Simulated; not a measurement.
# PdCl4Tl2MgCGeAu, r2SCAN: a self-consistent calculation at fixed positions

Program: an electronic-structure code (development build), plane waves with its own PAW datasets. The cell is a stack of two films. It was generated, and needn't be a real material.

## Input

Lengths are in Å, energies in eV and positions fractional. Keys for the starting density, mixing and convergence are left out.

```yaml
crystal:
  lattice:
    - [6.476788, 0.025462, -0.003753]
    - [-0.016496, -4.213251, 0.079369]
    - [-0.006131, -0.20013, 10.748118]
  atoms:
    - { symbol: Pd, position: [0.60734, 0.23051, 0.257852] }
    - { symbol: Cl, position: [0.857184, 0.24651, 0.421577] }
    - { symbol: Cl, position: [0.404392, 0.215276, 0.423536] }
    - { symbol: Cl, position: [0.39428, 0.227717, 0.109872] }
    - { symbol: Cl, position: [0.836398, 0.245073, 0.100216] }
    - { symbol: Tl, position: [0.613233, 0.755084, 0.622281] }
    - { symbol: Tl, position: [0.119243, 0.736551, 0.258688] }
    - { symbol: Mg, position: [0.677783, 0.973782, 0.852642] }
    - { symbol: C, position: [0.947023, 0.465117, 0.862849] }
    - { symbol: Ge, position: [0.182036, 0.989282, 0.853836] }
    - { symbol: Au, position: [0.436075, 0.484645, 0.848079] }
kpoints:
  mp_grid: { grid: [3, 4, 2], shift: [0.5, 0.0, 0.0] }
magnetization:
  spin_polarized: false
scf:
  occupations: { method: methfessel_paxton, width: 0.0127 }
  lower_state_search: "off"
hamiltonian:
  pseudopotentials: { kind: paw }
  xc: r2scan
basis:
  ecutwfc: 500
```

## Result

- Free energy: -53880.6182 eV per cell, -4898.2380 eV per atom (its zero depends on the PAW datasets)
- Energy extrapolated to zero smearing: -53880.6183 eV per cell
- Valence electrons: 119
- k-points at the start of the run: 14
- Spin: not polarised

Electrons near each atom are the smooth valence density's integral over a sphere (radii in Å: Pd 1.40, Cl 1.28, Tl 1.40, Mg 1.40, C 1.06, Ge 1.40, Au 1.40). The spheres may overlap, only waves up to 11 Å⁻¹ are summed, and the values aren't ionic charges.

| Atom | Electrons |
|---|---|
| Pd 1 | 17.69 |
| Cl 2 | 6.22 |
| Cl 3 | 6.30 |
| Cl 4 | 6.40 |
| Cl 5 | 6.26 |
| Tl 6 | 11.19 |
| Tl 7 | 11.14 |
| Mg 8 | 8.87 |
| C 9 | 3.07 |
| Ge 10 | 12.56 |
| Au 11 | 17.95 |

Long-wave Fourier components of the smooth valence density, as its integral over the cell times exp(-iG·r), in electrons:

| h k l | d, Å | Re | Im |
|---|---|---|---|
| 0 0 1 | 10.742 | 15.4 | 0.72 |
| 1 0 0 | 6.477 | -26.7 | 3.62 |
| 1 0 -1 | 5.549 | -6.15 | -1.64 |
| 1 0 1 | 5.544 | 6.08 | -18.1 |
| 0 0 2 | 5.371 | -27.6 | 29.3 |
| 0 1 0 | 4.211 | 4.65 | -15.5 |
| 1 0 -2 | 4.136 | -5.65 | 3.04 |
| 1 0 2 | 4.133 | 20.5 | -0.54 |
| 0 1 1 | 3.971 | -20.6 | -5.89 |
| 0 1 -1 | 3.872 | 21.4 | -4.42 |
| 0 0 3 | 3.581 | -27.9 | 21.9 |
| 1 -1 0 | 3.543 | -1.66 | -9.64 |
| 1 1 0 | 3.518 | 17.2 | 14.4 |
| 1 -1 -1 | 3.397 | 24.5 | -32.0 |

This state isn't known to be the ground state.
